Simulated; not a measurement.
# Ga2H2I2, a composed functional: a self-consistent calculation at fixed positions

Program: an electronic-structure code (development build), plane waves with its own PAW datasets. The cell is a known structure type with other elements put in, at an estimated volume, with no exact symmetry. It was generated, and needn't be a real material.

## Input

Lengths are in Å, energies in eV and positions fractional. Keys for the starting density, mixing and convergence are left out.

```yaml
crystal:
  lattice:
    - [4.31912912, 0.00098592, -0.00225725]
    - [0.00098592, 4.32130354, 0.02525381]
    - [-0.00367726, 0.04114933, 7.00737319]
  atoms:
    - { symbol: Ga, position: [0.027511, 0.494001, 0.183398] }
    - { symbol: Ga, position: [0.466414, 0.996532, 0.817292] }
    - { symbol: H, position: [0.030529, 0.984523, 0.964937] }
    - { symbol: H, position: [0.507593, 0.467308, 0.018526] }
    - { symbol: I, position: [0.941027, 0.554343, 0.67694] }
    - { symbol: I, position: [0.449636, 0.054428, 0.3394] }
kpoints:
  mp_grid: { grid: [4, 4, 3], shift: [0.5, 0.5, 0.5] }
magnetization:
  spin_polarized: false
scf:
  occupations: { method: fermi_dirac, width: 0.0228 }
  lower_state_search: "off"
hamiltonian:
  pseudopotentials: { kind: paw }
  xc: { exchange: { b88: 0.73, pbe: 0.27 }, correlation: pbe }
basis:
  ecutwfc: 420
```

## Result

- Free energy: -22667.2944 eV per cell, -3777.8824 eV per atom (its zero depends on the PAW datasets)
- Energy extrapolated to zero smearing: -22667.2902 eV per cell
- Valence electrons: 62
- k-points at the start of the run: 24
- Spin: not polarised

Electrons near each atom are the smooth valence density's integral over a sphere (radii in Å: Ga 1.40, H 0.66, I 1.40). The spheres may overlap, only waves up to 11 Å⁻¹ are summed, and the values aren't ionic charges.

| Atom | Electrons |
|---|---|
| Ga 1 | 11.54 |
| Ga 2 | 11.53 |
| H 3 | 0.52 |
| H 4 | 0.52 |
| I 5 | 15.04 |
| I 6 | 15.05 |

Long-wave Fourier components of the smooth valence density, as its integral over the cell times exp(-iG·r), in electrons:

| h k l | d, Å | Re | Im |
|---|---|---|---|
| 0 0 1 | 7.007 | -3.29 | 0.83 |
| 0 1 0 | 4.321 | 0.00 | -0.26 |
| 1 0 0 | 4.319 | -0.16 | -3.49 |
| 0 1 1 | 3.697 | -8.44 | -0.85 |
| 1 0 -1 | 3.679 | 7.63 | -3.48 |
| 1 0 1 | 3.675 | -5.49 | 0.23 |
| 0 1 -1 | 3.659 | 6.45 | 1.21 |
| 0 0 2 | 3.503 | -23.3 | 1.41 |
| 1 1 0 | 3.055 | -36.9 | -0.88 |
| 1 -1 0 | 3.054 | -32.3 | -13.2 |
| 1 -1 -1 | 2.809 | -2.37 | 5.63 |
| 1 1 1 | 2.809 | 6.89 | -0.56 |
| 1 1 -1 | 2.793 | 0.12 | -0.07 |
| 1 -1 1 | 2.791 | 5.21 | 5.49 |

This state isn't known to be the ground state.
